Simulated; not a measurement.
# Te2Si2Zn, ωPBEh: a self-consistent calculation at fixed positions

Program: an electronic-structure code (development build), plane waves with its own PAW datasets. The cell is a known structure type with other elements put in, then strained and with its atoms displaced. It was generated, and needn't be a real material.

## Input

Lengths are in Å, energies in eV and positions fractional. Keys for the starting density, mixing and convergence are left out.

```yaml
crystal:
  lattice:
    - [-0.00977, 4.524594, 0.02314]
    - [4.527513, -0.00977, -0.029261]
    - [2.293122, 2.230326, -5.337117]
  atoms:
    - { symbol: Te, position: [0.743059, 0.251896, 0.507256] }
    - { symbol: Te, position: [0.254891, 0.744868, 0.500814] }
    - { symbol: Si, position: [0.3662, 0.368231, 0.257074] }
    - { symbol: Si, position: [0.632762, 0.607488, 0.747373] }
    - { symbol: Zn, position: [0.001976, 0.995021, 0.002375] }
kpoints:
  mp_grid: { grid: [3, 3, 2], shift: [0, 0, 0] }
magnetization:
  spin_polarized: false
scf:
  occupations: { method: fermi_dirac }
hamiltonian:
  pseudopotentials: { kind: paw }
  xc: wpbeh
basis:
  ecutwfc: 420
```

## Result

The hybrid ran on the mesh above. Its free energy and density were then corrected to a 4×4×4 mesh, by adding the change that a PBE run showed between the two meshes.

- Free energy: -18550.2407 eV per cell, -3710.0481 eV per atom (its zero depends on the PAW datasets)
- Valence electrons: 52
- k-points at the start of the run: 10
- Spin: not polarised

Electrons near each atom are the smooth valence density's integral over a sphere (radii in Å: Te 1.40, Si 1.40, Zn 1.40). The spheres may overlap, only waves up to 11 Å⁻¹ are summed, and the values aren't ionic charges.

| Atom | Electrons |
|---|---|
| Te 1 | 14.31 |
| Te 2 | 14.30 |
| Si 3 | 3.32 |
| Si 4 | 3.35 |
| Zn 5 | 10.89 |

Long-wave Fourier components of the smooth valence density, as its integral over the cell times exp(-iG·r), in electrons:

| h k l | d, Å | Re | Im |
|---|---|---|---|
| 0 0 1 | 5.333 | -16.0 | 0.52 |
| 0 1 1 | 4.187 | 8.09 | -0.02 |
| 1 0 0 | 4.181 | 6.19 | -0.13 |
| 1 0 1 | 4.150 | 7.26 | -0.24 |
| 0 1 0 | 4.148 | 6.28 | 0.08 |
| 1 -1 0 | 3.207 | -8.55 | -0.49 |
| 1 1 1 | 3.193 | -8.58 | 0.37 |
| 0 1 2 | 2.814 | 8.40 | 0.11 |
| 1 0 -1 | 2.809 | 10.5 | 0.07 |
| 1 0 2 | 2.782 | 9.35 | -0.38 |
| 0 1 -1 | 2.779 | 9.30 | 0.48 |
| 1 -1 -1 | 2.768 | 25.2 | 0.16 |
| 1 1 2 | 2.742 | 25.2 | -0.69 |
| 1 1 0 | 2.738 | 25.2 | 0.43 |

This state isn't known to be the ground state.
